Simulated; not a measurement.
# Cs2Cr2Cl6, PBE: a self-consistent calculation at fixed positions

Program: an electronic-structure code (development build), plane waves with its own PAW datasets. The cell is strained, with displaced atoms. It was generated, and needn't be a real material.

## Input

Lengths are in Å, energies in eV and positions fractional. Keys for the starting density, mixing and convergence are left out.

```yaml
crystal:
  lattice:
    - [3.567838, 6.177598, -4.5e-05]
    - [-3.568286, 6.177857, -0.001428]
    - [0.001187, -0.000729, 6.121088]
  atoms:
    - { symbol: Cs, position: [0.336489, 0.330841, 0.74224] }
    - { symbol: Cs, position: [0.673168, 0.673556, 0.272371] }
    - { symbol: Cr, position: [0.027681, 0.96865, 0.97126] }
    - { symbol: Cr, position: [0.029079, 0.005546, 0.489461] }
    - { symbol: Cl, position: [0.160576, 0.706281, 0.274942] }
    - { symbol: Cl, position: [0.313034, 0.849809, 0.757873] }
    - { symbol: Cl, position: [0.115154, 0.170309, 0.276274] }
    - { symbol: Cl, position: [0.832072, 0.328605, 0.800662] }
    - { symbol: Cl, position: [0.704143, 0.141504, 0.229795] }
    - { symbol: Cl, position: [0.844989, 0.86272, 0.797141] }
kpoints:
  mp_grid: { grid: [3, 3, 3], shift: [0.0, 0.0, 0.0] }
magnetization:
  spin_polarized: false
scf:
  occupations: { method: fermi_dirac }
  lower_state_search: "off"
hamiltonian:
  pseudopotentials: { kind: paw }
  xc: pbe
basis:
  ecutwfc: 420
```

## Result

- Free energy: -24583.8094 eV per cell, -2458.3809 eV per atom (its zero depends on the PAW datasets)
- Energy extrapolated to zero smearing: -24583.5886 eV per cell
- Valence electrons: 88
- k-points at the start of the run: 14
- Spin: not polarised

Electrons near each atom are the smooth valence density's integral over a sphere (radii in Å: Cs 1.40, Cr 1.40, Cl 1.28). The spheres may overlap, only waves up to 11 Å⁻¹ are summed, and the values aren't ionic charges.

| Atom | Electrons |
|---|---|
| Cs 1 | 6.69 |
| Cs 2 | 6.69 |
| Cr 3 | 13.66 |
| Cr 4 | 13.59 |
| Cl 5 | 6.30 |
| Cl 6 | 6.34 |
| Cl 7 | 6.41 |
| Cl 8 | 6.22 |
| Cl 9 | 6.23 |
| Cl 10 | 6.36 |

Long-wave Fourier components of the smooth valence density, as its integral over the cell times exp(-iG·r), in electrons:

| h k l | d, Å | Re | Im |
|---|---|---|---|
| 0 1 0 | 6.180 | 28.0 | 2.03 |
| 1 0 0 | 6.179 | 28.0 | -2.78 |
| 1 1 0 | 6.178 | 28.4 | -2.94 |
| 0 0 1 | 6.121 | 1.34 | 1.11 |
| 0 1 -1 | 4.350 | -0.88 | 0.87 |
| 1 0 1 | 4.349 | 3.42 | 3.20 |
| 1 1 -1 | 4.349 | 3.27 | 3.21 |
| 1 0 -1 | 4.348 | -2.20 | 4.76 |
| 0 1 1 | 4.348 | 2.17 | 2.24 |
| 1 1 1 | 4.348 | -0.79 | 4.18 |
| 1 -1 0 | 3.568 | 19.5 | -4.03 |
| 1 2 0 | 3.567 | 20.4 | 1.54 |
| 2 1 0 | 3.567 | 20.2 | -7.22 |
| 0 2 0 | 3.090 | 5.29 | 4.72 |

This state isn't known to be the ground state.
